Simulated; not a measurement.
# C2GeNH5, PBE: a self-consistent calculation at fixed positions

Program: an electronic-structure code (development build), plane waves with its own PAW datasets. The system is an isolated atom, molecule or cluster in a periodic box.

## Input

Lengths are in Å, energies in eV and positions fractional. Keys for the starting density, mixing and convergence are left out.

```yaml
crystal:
  lattice:
    - [15.931055, 0.0, 0.0]
    - [0.0, 14.433505, 0.0]
    - [0.0, 0.0, 14.783949]
  atoms:
    - { symbol: C, position: [0.591175868, 0.438624861, 0.544338156] }
    - { symbol: C, position: [0.515681567, 0.51416166, 0.561670861] }
    - { symbol: Ge, position: [0.452351098, 0.524209996, 0.451109217] }
    - { symbol: "N", position: [0.643075818, 0.393956896, 0.535072899] }
    - { symbol: H, position: [0.539484244, 0.577352054, 0.570122938] }
    - { symbol: H, position: [0.479254447, 0.494866241, 0.615381617] }
    - { symbol: H, position: [0.465030345, 0.606043104, 0.399503188] }
    - { symbol: H, position: [0.356924182, 0.519926148, 0.477990961] }
    - { symbol: H, position: [0.47008111, 0.442679651, 0.384618383] }
kpoints:
  mp_grid: { grid: [1, 1, 1], shift: [0.0, 0.0, 0.0] }
magnetization:
  spin_polarized: false
scf:
  occupations: { method: fermi_dirac }
  lower_state_search: "off"
hamiltonian:
  pseudopotentials: { kind: paw }
  xc: pbe
total_charge: -1
basis:
  ecutwfc: 420
```

## Result

- Free energy: -5258.3382 eV per cell, -584.2598 eV per atom (its zero depends on the PAW datasets)
- Energy extrapolated to zero smearing: -5258.2585 eV per cell
- Valence electrons: 33
- k-points at the start of the run: 1
- Spin: not polarised

Electrons near each atom are the smooth valence density's integral over a sphere (radii in Å: C 1.06, Ge 1.40, N 1.02, H 0.66). The spheres may overlap, only waves up to 11 Å⁻¹ are summed, and the values aren't ionic charges.

| Atom | Electrons |
|---|---|
| C 1 | 5.11 |
| C 2 | 4.51 |
| Ge 3 | 13.74 |
| N 4 | 5.53 |
| H 5 | 1.00 |
| H 6 | 0.95 |
| H 7 | 0.76 |
| H 8 | 0.67 |
| H 9 | 0.68 |

Long-wave Fourier components of the smooth valence density, as its integral over the cell times exp(-iG·r), in electrons:

| h k l | d, Å | Re | Im |
|---|---|---|---|
| 1 0 0 | 15.931 | -28.0 | 1.29 |
| 0 0 1 | 14.784 | -29.5 | -0.74 |
| 0 1 0 | 14.434 | -29.5 | -1.31 |
| 1 0 1 | 10.837 | 22.4 | -0.27 |
| 1 0 -1 | 10.837 | 28.6 | -2.61 |
| 1 1 0 | 10.696 | 29.7 | -0.31 |
| 1 -1 0 | 10.696 | 21.9 | -0.49 |
| 0 1 1 | 10.328 | 28.5 | 2.40 |
| 0 1 -1 | 10.328 | 25.5 | 0.48 |
| 1 1 1 | 8.666 | -25.6 | -0.48 |
| 1 1 -1 | 8.666 | -28.9 | 1.06 |
| 1 -1 1 | 8.666 | -16.0 | -1.01 |
| 1 -1 -1 | 8.666 | -23.8 | 2.40 |
| 2 0 0 | 7.965 | 17.9 | 0.09 |

This state isn't known to be the ground state.
